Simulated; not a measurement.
# BBa, r2SCAN: a self-consistent calculation at fixed positions

Program: an electronic-structure code (development build), plane waves with its own PAW datasets. The system is an isolated atom, molecule or cluster in a periodic box.

## Input

Lengths are in Å, energies in eV and positions fractional. Keys for the starting density, mixing and convergence are left out.

```yaml
crystal:
  lattice:
    - [9.777539, 0.0, 0.0]
    - [0.0, 9.777539, 0.0]
    - [0.0, 0.0, 9.777539]
  atoms:
    - { symbol: B, position: [0.5, 0.5, 0.363349553], spin: 0.5 }
    - { symbol: Ba, position: [0.5, 0.5, 0.636650447], spin: 0.5 }
kpoints:
  mp_grid: { grid: [1, 1, 1], shift: [0.0, 0.0, 0.0] }
magnetization:
  spin_polarized: true
scf:
  occupations: { method: gaussian, width: 0.0297 }
hamiltonian:
  pseudopotentials: { kind: paw }
  xc: r2scan
basis:
  ecutwfc: 500
```

## Result

- Free energy: -6114.9503 eV per cell, -3057.4752 eV per atom (its zero depends on the PAW datasets)
- Energy extrapolated to zero smearing: -6114.9503 eV per cell
- Valence electrons: 13
- k-points at the start of the run: 1
- Spin: collinear
- Total spin moment of the cell: about 3.0 μB

Electrons near each atom are the smooth valence density's integral over a sphere (radii in Å: B 1.15, Ba 1.40). The spheres may overlap, only waves up to 11 Å⁻¹ are summed, and the values aren't ionic charges. The spin moments are the program's own, from other spheres that don't overlap.

| Atom | Electrons | Spin moment, μB |
|---|---|---|
| B 1 | 2.12 | 1.02 |
| Ba 2 | 7.39 | 0.17 |

Long-wave Fourier components of the smooth valence density, as its integral over the cell times exp(-iG·r), in electrons:

| h k l | d, Å | Re | Im |
|---|---|---|---|
| 0 0 1 | 9.777 | -7.62 | 3.76 |
| 0 1 0 | 9.777 | -11.7 | 0.00 |
| 1 0 0 | 9.777 | -11.7 | 0.00 |
| 0 1 1 | 6.914 | 6.89 | -3.51 |
| 0 1 -1 | 6.914 | 6.89 | 3.51 |
| 1 0 1 | 6.914 | 6.89 | -3.51 |
| 1 0 -1 | 6.914 | 6.89 | 3.51 |
| 1 1 0 | 6.914 | 10.6 | 0.00 |
| 1 -1 0 | 6.914 | 10.6 | 0.00 |
| 1 1 1 | 5.645 | -6.24 | 3.27 |
| 1 1 -1 | 5.645 | -6.24 | -3.27 |
| 1 -1 1 | 5.645 | -6.24 | 3.27 |
| 1 -1 -1 | 5.645 | -6.24 | -3.27 |
| 0 0 2 | 4.889 | -1.02 | -3.36 |

This state isn't known to be the ground state.
